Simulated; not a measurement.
# In2O4H4, a composed functional: a self-consistent calculation at fixed positions

Program: an electronic-structure code (development build), plane waves with its own PAW datasets. The cell is a known structure type with other elements put in, at an estimated volume. It was generated, and needn't be a real material.

## Input

Lengths are in Å, energies in eV and positions fractional. Keys for the starting density, mixing and convergence are left out.

```yaml
crystal:
  lattice:
    - [3.252902, 0.0, 0.0]
    - [1.626451, -5.846084, 0.0]
    - [0.0, 0.0, -5.801823]
  atoms:
    - { symbol: In, position: [0.182, 0.636, 0.75] }
    - { symbol: In, position: [0.818, 0.364, 0.25] }
    - { symbol: O, position: [0.5583, 0.8834, 0.7466] }
    - { symbol: O, position: [0.4417, 0.1166, 0.2466] }
    - { symbol: O, position: [0.7994, 0.4012, 0.8033] }
    - { symbol: O, position: [0.2006, 0.5988, 0.3033] }
    - { symbol: H, position: [0.5058, 0.9884, 0.5882] }
    - { symbol: H, position: [0.4942, 0.0116, 0.0882] }
    - { symbol: H, position: [0.9001, 0.1998, 0.8086] }
    - { symbol: H, position: [0.0999, 0.8002, 0.3086] }
kpoints:
  mp_grid: { grid: [6, 3, 3], shift: [0.5, 0.5, 0.5] }
magnetization:
  spin_polarized: false
scf:
  occupations: { method: fermi_dirac, width: 0.1318 }
  lower_state_search: "off"
hamiltonian:
  pseudopotentials: { kind: paw }
  xc:
    exchange: { pbe: { weight: 1.0, kappa: 0.882, mu: 0.1699 } }
    correlation: { pbe: { weight: 1.0, beta: 0.069 } }
basis:
  ecutwfc: 420
```

## Result

- Free energy: -13426.9526 eV per cell, -1342.6953 eV per atom (its zero depends on the PAW datasets)
- Energy extrapolated to zero smearing: -13426.9139 eV per cell
- Valence electrons: 54
- k-points at the start of the run: 18
- Spin: not polarised

Electrons near each atom are the smooth valence density's integral over a sphere (radii in Å: In 1.40, O 0.95, H 0.66). The spheres may overlap, only waves up to 11 Å⁻¹ are summed, and the values aren't ionic charges.

| Atom | Electrons |
|---|---|
| In 1 | 11.55 |
| In 2 | 11.55 |
| O 3 | 5.71 |
| O 4 | 5.71 |
| O 5 | 5.68 |
| O 6 | 5.68 |
| H 7 | 0.76 |
| H 8 | 0.76 |
| H 9 | 0.65 |
| H 10 | 0.65 |

Long-wave Fourier components of the smooth valence density, as its integral over the cell times exp(-iG·r), in electrons:

| h k l | d, Å | Re | Im |
|---|---|---|---|
| 0 1 0 | 5.846 | -12.9 | 0.00 |
| 0 1 1 | 4.118 | -14.2 | -2.69 |
| 0 1 -1 | 4.118 | 14.2 | -2.69 |
| 1 0 0 | 3.134 | 0.45 | 0.00 |
| 1 1 0 | 3.134 | 0.45 | 0.00 |
| 0 2 0 | 2.923 | 1.95 | 0.00 |
| 0 0 2 | 2.901 | -30.6 | 4.82 |
| 1 0 1 | 2.757 | 1.63 | 2.68 |
| 1 0 -1 | 2.757 | -1.63 | 2.68 |
| 1 1 1 | 2.757 | -1.63 | -2.68 |
| 1 1 -1 | 2.757 | 1.63 | -2.68 |
| 0 2 1 | 2.611 | -1.78 | 2.04 |
| 0 2 -1 | 2.611 | 1.78 | 2.04 |
| 0 1 2 | 2.599 | 7.95 | -4.88 |

This state isn't known to be the ground state.
